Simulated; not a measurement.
# In3La, a composed functional: a self-consistent calculation at fixed positions

Program: an electronic-structure code (development build), plane waves with its own PAW datasets. The cell is a known structure type with other elements put in, at an estimated volume, with no exact symmetry. It was generated, and needn't be a real material.

## Input

Lengths are in Å, energies in eV and positions fractional. Keys for the starting density, mixing and convergence are left out.

```yaml
crystal:
  lattice:
    - [4.67767742, -0.02613512, -0.02222349]
    - [-0.02613512, 4.70907148, -0.04902721]
    - [-0.02222349, -0.04902721, 4.72377368]
  atoms:
    - { symbol: In, position: [0.972186, 0.514479, 0.436432] }
    - { symbol: In, position: [0.503305, 0.987977, 0.547316] }
    - { symbol: In, position: [0.481594, 0.455157, 0.014711] }
    - { symbol: La, position: [0.969347, 0.997581, 0.044876] }
kpoints:
  mp_grid: { grid: [4, 4, 4], shift: [0.5, 0.5, 0.5] }
magnetization:
  spin_polarized: false
scf:
  occupations: { method: gaussian, width: 0.0774 }
  lower_state_search: "off"
hamiltonian:
  pseudopotentials: { kind: paw }
  xc: { exchange: r2scan, correlation: pbe }
basis:
  ecutwfc: 500
```

## Result

- Free energy: -23099.9680 eV per cell, -5774.9920 eV per atom (its zero depends on the PAW datasets)
- Energy extrapolated to zero smearing: -23099.9639 eV per cell
- Valence electrons: 50
- k-points at the start of the run: 32
- Spin: not polarised

Electrons near each atom are the smooth valence density's integral over a sphere (radii in Å: In 1.40, La 1.40). The spheres may overlap, only waves up to 11 Å⁻¹ are summed, and the values aren't ionic charges.

| Atom | Electrons |
|---|---|
| In 1 | 11.50 |
| In 2 | 11.45 |
| In 3 | 11.47 |
| La 4 | 8.33 |

Long-wave Fourier components of the smooth valence density, as its integral over the cell times exp(-iG·r), in electrons:

| h k l | d, Å | Re | Im |
|---|---|---|---|
| 0 0 1 | 4.723 | -2.19 | -3.90 |
| 0 1 0 | 4.708 | -2.69 | -1.03 |
| 1 0 0 | 4.677 | -3.35 | 2.14 |
| 0 1 -1 | 3.370 | -3.67 | -8.61 |
| 1 0 -1 | 3.340 | -4.08 | 4.55 |
| 1 -1 0 | 3.337 | -3.48 | -1.90 |
| 1 0 1 | 3.307 | -2.76 | -7.64 |
| 0 1 1 | 3.300 | -3.84 | 1.51 |
| 1 1 0 | 3.300 | -4.33 | 2.99 |
| 1 -1 1 | 2.736 | 21.7 | -0.49 |
| 1 1 -1 | 2.732 | 22.0 | 4.99 |
| 1 -1 -1 | 2.715 | 23.3 | 1.35 |
| 1 1 1 | 2.678 | 22.1 | 3.33 |
| 0 0 2 | 2.361 | 16.8 | -1.41 |

This state isn't known to be the ground state.
